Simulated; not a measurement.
# O7SrNb2Li2, PBEsol: a self-consistent calculation at fixed positions

Program: an electronic-structure code (development build), plane waves with its own PAW datasets. The cell is disordered. It was generated, and needn't be a real material.

## Input

Lengths are in Å, energies in eV and positions fractional. Keys for the starting density, mixing and convergence are left out.

```yaml
crystal:
  lattice:
    - [5.285335, -0.30805, -0.586113]
    - [-0.315679, 4.674978, -0.364169]
    - [0.204019, -0.694838, 6.558989]
  atoms:
    - { symbol: O, position: [0.167917, 0.940562, 0.254448] }
    - { symbol: O, position: [0.975758, 0.018181, 0.025604] }
    - { symbol: Sr, position: [0.164005, 0.56036, 0.654862] }
    - { symbol: O, position: [0.589958, 0.213592, 0.409366] }
    - { symbol: Nb, position: [0.66003, 0.589847, 0.979769] }
    - { symbol: Nb, position: [0.745182, 0.030083, 0.702479] }
    - { symbol: Li, position: [0.378637, 0.05769, 0.999357] }
    - { symbol: Li, position: [0.131847, 0.476759, 0.135746] }
    - { symbol: O, position: [0.494798, 0.859312, 0.270475] }
    - { symbol: O, position: [0.740145, 0.126252, 0.18333] }
    - { symbol: O, position: [0.350867, 0.989909, 0.493274] }
    - { symbol: O, position: [0.700043, 0.583904, 0.458459] }
kpoints:
  mp_grid: { grid: [4, 4, 3], shift: [0.0, 0.5, 0.5] }
magnetization:
  spin_polarized: false
scf:
  occupations: { method: gaussian, width: 0.0434 }
  lower_state_search: "off"
hamiltonian:
  pseudopotentials: { kind: paw }
  xc: pbesol
basis:
  ecutwfc: 420
```

## Result

- Free energy: -16791.8832 eV per cell, -1399.3236 eV per atom (its zero depends on the PAW datasets)
- Energy extrapolated to zero smearing: -16791.8786 eV per cell
- Valence electrons: 84
- k-points at the start of the run: 24
- Spin: not polarised

Electrons near each atom are the smooth valence density's integral over a sphere (radii in Å: O 0.95, Sr 1.40, Nb 1.40, Li 1.40). The spheres may overlap, only waves up to 11 Å⁻¹ are summed, and the values aren't ionic charges.

| Atom | Electrons |
|---|---|
| O 1 | 5.39 |
| O 2 | 5.47 |
| Sr 3 | 8.08 |
| O 4 | 5.44 |
| Nb 5 | 11.06 |
| Nb 6 | 11.07 |
| Li 7 | 3.10 |
| Li 8 | 2.74 |
| O 9 | 5.46 |
| O 10 | 5.42 |
| O 11 | 5.50 |
| O 12 | 5.42 |

Long-wave Fourier components of the smooth valence density, as its integral over the cell times exp(-iG·r), in electrons:

| h k l | d, Å | Re | Im |
|---|---|---|---|
| 0 0 1 | 6.456 | -1.34 | -5.03 |
| 1 0 0 | 5.266 | -9.30 | 14.1 |
| 0 1 0 | 4.580 | 13.7 | 4.31 |
| 1 0 -1 | 4.288 | 9.93 | 0.11 |
| 0 1 -1 | 4.133 | -1.15 | 9.04 |
| 1 0 1 | 3.901 | 2.96 | 10.2 |
| 1 -1 0 | 3.706 | -5.34 | 0.62 |
| 0 1 1 | 3.434 | -1.96 | -5.86 |
| 1 -1 1 | 3.345 | 4.61 | 6.04 |
| 1 1 0 | 3.250 | 3.47 | -1.89 |
| 0 0 2 | 3.228 | 3.53 | -5.31 |
| 1 1 -1 | 3.164 | 16.5 | -1.85 |
| 1 -1 -1 | 3.097 | 20.6 | 1.37 |
| 0 1 -2 | 2.919 | -9.36 | 3.26 |

This state isn't known to be the ground state.
